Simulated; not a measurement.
# Ba2O6Fe2, PBE +U: a self-consistent calculation at fixed positions

Program: an electronic-structure code (development build), plane waves with its own PAW datasets. The cell is a known structure type with other elements put in, at an estimated volume. It was generated, and needn't be a real material.

## Input

Lengths are in Å, energies in eV and positions fractional. Keys for the starting density, mixing and convergence are left out.

```yaml
crystal:
  lattice:
    - [5.608589, 0.0, 0.0]
    - [-2.804294, 4.857182, 0.0]
    - [0.0, 0.0, 4.733909]
  atoms:
    - { symbol: Ba, position: [0.3333, 0.6667, 0.75] }
    - { symbol: Ba, position: [0.6666, 0.3333, 0.25] }
    - { symbol: O, position: [0.158, 0.316, 0.25] }
    - { symbol: O, position: [0.842, 0.158, 0.75] }
    - { symbol: O, position: [0.684, 0.842, 0.25] }
    - { symbol: O, position: [0.842, 0.684, 0.75] }
    - { symbol: O, position: [0.158, 0.842, 0.25] }
    - { symbol: O, position: [0.316, 0.158, 0.75] }
    - { symbol: Fe, position: [0.0, 0.0, 0.0], spin: 3.0 }
    - { symbol: Fe, position: [0.0, 0.0, 0.5], spin: 3.0 }
kpoints:
  mp_grid: { grid: [4, 4, 4], shift: [0.0, 0.0, 0.0] }
magnetization:
  spin_polarized: true
scf:
  occupations: { method: fermi_dirac }
hamiltonian:
  pseudopotentials: { kind: paw }
  xc: pbe
  hubbard:
    projectors: atomic
    sites: [{ species: Fe, l: d, u_eff: 3.23 }]
    double_counting: amf
basis:
  ecutwfc: 420
```

## Result

- Free energy: -24270.7333 eV per cell, -2427.0733 eV per atom (its zero depends on the PAW datasets)
- Energy extrapolated to zero smearing: -24270.7309 eV per cell
- Valence electrons: 88
- k-points at the start of the run: 36 (the crystal's symmetry wasn't imposed)
- Spin: collinear
- Total spin moment of the cell: about 4.0 μB

Electrons near each atom are the smooth valence density's integral over a sphere (radii in Å: Ba 1.40, O 0.95, Fe 1.40). The spheres may overlap, only waves up to 11 Å⁻¹ are summed, and the values aren't ionic charges. The spin moments are the program's own, from other spheres that don't overlap.

| Atom | Electrons | Spin moment, μB |
|---|---|---|
| Ba 1 | 7.38 | 0.01 |
| Ba 2 | 7.38 | 0.01 |
| O 3 | 5.64 | 0.09 |
| O 4 | 5.64 | 0.10 |
| O 5 | 5.64 | 0.10 |
| O 6 | 5.64 | 0.09 |
| O 7 | 5.64 | 0.10 |
| O 8 | 5.64 | 0.10 |
| Fe 9 | 16.89 | 1.57 |
| Fe 10 | 16.91 | 1.46 |

Long-wave Fourier components of the smooth valence density, as its integral over the cell times exp(-iG·r), in electrons:

| h k l | d, Å | Re | Im |
|---|---|---|---|
| 0 1 0 | 4.857 | 28.4 | 0.00 |
| 1 0 0 | 4.857 | 28.5 | 0.00 |
| 1 -1 0 | 4.857 | 28.5 | 0.00 |
| 0 1 1 | 3.390 | -0.10 | 0.00 |
| 0 1 -1 | 3.390 | 0.02 | 0.00 |
| 1 0 1 | 3.390 | -0.04 | 0.00 |
| 1 -1 -1 | 3.390 | -0.04 | 0.00 |
| 1 1 0 | 2.804 | 19.2 | 0.00 |
| 1 -2 0 | 2.804 | 19.2 | 0.00 |
| 2 -1 0 | 2.804 | 19.2 | 0.00 |
| 0 2 0 | 2.429 | 6.37 | 0.00 |
| 2 0 0 | 2.429 | 6.35 | 0.00 |
| 2 -2 0 | 2.429 | 6.36 | 0.00 |
| 1 1 1 | 2.413 | -0.07 | 0.00 |

This state isn't known to be the ground state.
